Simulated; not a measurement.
# Dy4Fe8Si8, PBE: a self-consistent calculation at fixed positions

Program: an electronic-structure code (development build), plane waves with its own PAW datasets. The cell is a slab in vacuum. It was generated, and needn't be a real material.

## Input

Lengths are in Å, energies in eV and positions fractional. Keys for the starting density, mixing and convergence are left out.

```yaml
crystal:
  lattice:
    - [3.85966, 0.0, 0.0]
    - [0.101357, 3.743733, 0.0]
    - [0.0, 0.0, 27.919672]
  atoms:
    - { symbol: Dy, position: [0.229537, 0.855991, 0.080073] }
    - { symbol: Dy, position: [0.754785, 0.344169, 0.245143] }
    - { symbol: Dy, position: [0.376937, 0.80468, 0.409574] }
    - { symbol: Dy, position: [0.942634, 0.4041, 0.594638] }
    - { symbol: Fe, position: [0.224284, 0.328473, 0.150146] }
    - { symbol: Fe, position: [0.827263, 0.829255, 0.337088] }
    - { symbol: Fe, position: [0.403508, 0.368887, 0.515614] }
    - { symbol: Fe, position: [0.929907, 0.885853, 0.689051] }
    - { symbol: Fe, position: [0.724231, 0.833032, 0.157892] }
    - { symbol: Fe, position: [0.272234, 0.375838, 0.334309] }
    - { symbol: Fe, position: [0.893142, 0.896711, 0.5117] }
    - { symbol: Fe, position: [0.500533, 0.351941, 0.683182] }
    - { symbol: Si, position: [0.825845, 0.295487, 0.102796] }
    - { symbol: Si, position: [0.32777, 0.818564, 0.288861] }
    - { symbol: Si, position: [0.826218, 0.281268, 0.463047] }
    - { symbol: Si, position: [0.480702, 0.857018, 0.639199] }
    - { symbol: Si, position: [0.64071, 0.343281, 0.0325] }
    - { symbol: Si, position: [0.264338, 0.870881, 0.188787] }
    - { symbol: Si, position: [0.799982, 0.399301, 0.371499] }
    - { symbol: Si, position: [0.262086, 0.90172, 0.554509] }
kpoints:
  mp_grid: { grid: [5, 5, 1], shift: [0.0, 0.0, 0.0] }
magnetization:
  spin_polarized: false
scf:
  occupations: { method: fermi_dirac }
  lower_state_search: "off"
hamiltonian:
  pseudopotentials: { kind: paw }
  xc: pbe
basis:
  ecutwfc: 420
```

## Result

- Free energy: -83333.4232 eV per cell, -4166.6712 eV per atom (its zero depends on the PAW datasets)
- Energy extrapolated to zero smearing: -83331.7587 eV per cell
- Valence electrons: 240
- k-points at the start of the run: 13
- Spin: not polarised

Electrons near each atom are the smooth valence density's integral over a sphere (radii in Å: Dy 1.40, Fe 1.40, Si 1.40). The spheres may overlap, only waves up to 11 Å⁻¹ are summed, and the values aren't ionic charges.

| Atom | Electrons |
|---|---|
| Dy 1 | 18.35 |
| Dy 2 | 18.00 |
| Dy 3 | 18.18 |
| Dy 4 | 18.22 |
| Fe 5 | 16.62 |
| Fe 6 | 16.66 |
| Fe 7 | 16.19 |
| Fe 8 | 15.56 |
| Fe 9 | 16.42 |
| Fe 10 | 16.58 |
| Fe 11 | 16.55 |
| Fe 12 | 15.76 |
| Si 13 | 4.52 |
| Si 14 | 3.95 |
| Si 15 | 3.99 |
| Si 16 | 3.92 |
| Si 17 | 3.34 |
| Si 18 | 4.59 |
| Si 19 | 4.98 |
| Si 20 | 4.94 |

Long-wave Fourier components of the smooth valence density, as its integral over the cell times exp(-iG·r), in electrons:

| h k l | d, Å | Re | Im |
|---|---|---|---|
| 0 0 1 | 27.920 | -62.9 | -60.6 |
| 0 0 2 | 13.960 | -6.58 | -54.3 |
| 0 0 3 | 9.307 | 7.65 | -13.2 |
| 0 0 4 | 6.980 | -28.5 | -1.50 |
| 0 0 5 | 5.584 | -38.5 | 22.8 |
| 0 0 6 | 4.653 | 35.5 | -24.3 |
| 0 0 7 | 3.989 | -6.29 | 22.9 |
| 1 0 0 | 3.858 | 6.18 | 0.81 |
| 1 0 1 | 3.822 | -8.15 | -3.34 |
| 1 0 -1 | 3.822 | 4.35 | -15.2 |
| 0 1 0 | 3.744 | -4.09 | 2.73 |
| 1 0 2 | 3.719 | 4.99 | -39.4 |
| 1 0 -2 | 3.719 | -4.11 | -7.76 |
| 0 1 1 | 3.711 | 19.2 | 3.11 |

This state isn't known to be the ground state.
